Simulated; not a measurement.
# Re2Ga2Si2, a composed functional: a self-consistent calculation at fixed positions

Program: an electronic-structure code (development build), plane waves with its own PAW datasets. The cell is strained, with displaced atoms. It was generated, and needn't be a real material.

## Input

Lengths are in Å, energies in eV and positions fractional. Keys for the starting density, mixing and convergence are left out.

```yaml
crystal:
  lattice:
    - [3.135432, 0.030671, -0.054253]
    - [0.030671, 3.071524, -0.062568]
    - [-0.136797, -0.157762, 8.019656]
  atoms:
    - { symbol: Re, position: [0.688602, 0.781879, 0.746758] }
    - { symbol: Re, position: [0.329633, 0.191338, 0.283632] }
    - { symbol: Ga, position: [0.245353, 0.297296, 0.920185] }
    - { symbol: Ga, position: [0.750764, 0.798002, 0.083885] }
    - { symbol: Si, position: [0.716386, 0.629834, 0.407703] }
    - { symbol: Si, position: [0.312507, 0.300009, 0.56846] }
kpoints:
  mp_grid: { grid: [6, 6, 3], shift: [0.5, 0.0, 0.5] }
magnetization:
  spin_polarized: false
scf:
  occupations: { method: fermi_dirac, width: 0.0299 }
  lower_state_search: "off"
hamiltonian:
  pseudopotentials: { kind: paw }
  xc:
    exchange: { pbe: { weight: 1.0, kappa: 0.617, mu: 0.123 } }
    correlation: lyp
basis:
  ecutwfc: 420
```

## Result

- Free energy: -30119.8893 eV per cell, -5019.9815 eV per atom (its zero depends on the PAW datasets)
- Energy extrapolated to zero smearing: -30119.8875 eV per cell
- Valence electrons: 64
- k-points at the start of the run: 54
- Spin: not polarised

Electrons near each atom are the smooth valence density's integral over a sphere (radii in Å: Re 1.40, Ga 1.40, Si 1.40). The spheres may overlap, only waves up to 11 Å⁻¹ are summed, and the values aren't ionic charges.

| Atom | Electrons |
|---|---|
| Re 1 | 14.02 |
| Re 2 | 14.53 |
| Ga 3 | 12.73 |
| Ga 4 | 12.69 |
| Si 5 | 4.95 |
| Si 6 | 4.41 |

Long-wave Fourier components of the smooth valence density, as its integral over the cell times exp(-iG·r), in electrons:

| h k l | d, Å | Re | Im |
|---|---|---|---|
| 0 0 1 | 8.011 | 12.2 | -0.40 |
| 0 0 2 | 4.006 | -7.43 | 4.04 |
| 1 0 0 | 3.134 | -8.13 | 0.47 |
| 0 1 0 | 3.069 | 3.59 | 0.06 |
| 1 0 -1 | 2.952 | 6.52 | 0.41 |
| 0 1 -1 | 2.905 | 6.27 | 5.17 |
| 1 0 1 | 2.885 | -2.74 | 2.08 |
| 0 1 1 | 2.829 | -5.51 | -1.99 |
| 0 0 3 | 2.670 | 5.23 | -1.44 |
| 1 0 -2 | 2.510 | -10.4 | -0.28 |
| 0 1 -2 | 2.484 | -19.2 | 2.10 |
| 1 0 2 | 2.429 | 20.6 | -2.23 |
| 0 1 2 | 2.391 | 11.5 | -4.60 |
| 1 1 0 | 2.214 | -25.4 | 3.91 |

This state isn't known to be the ground state.
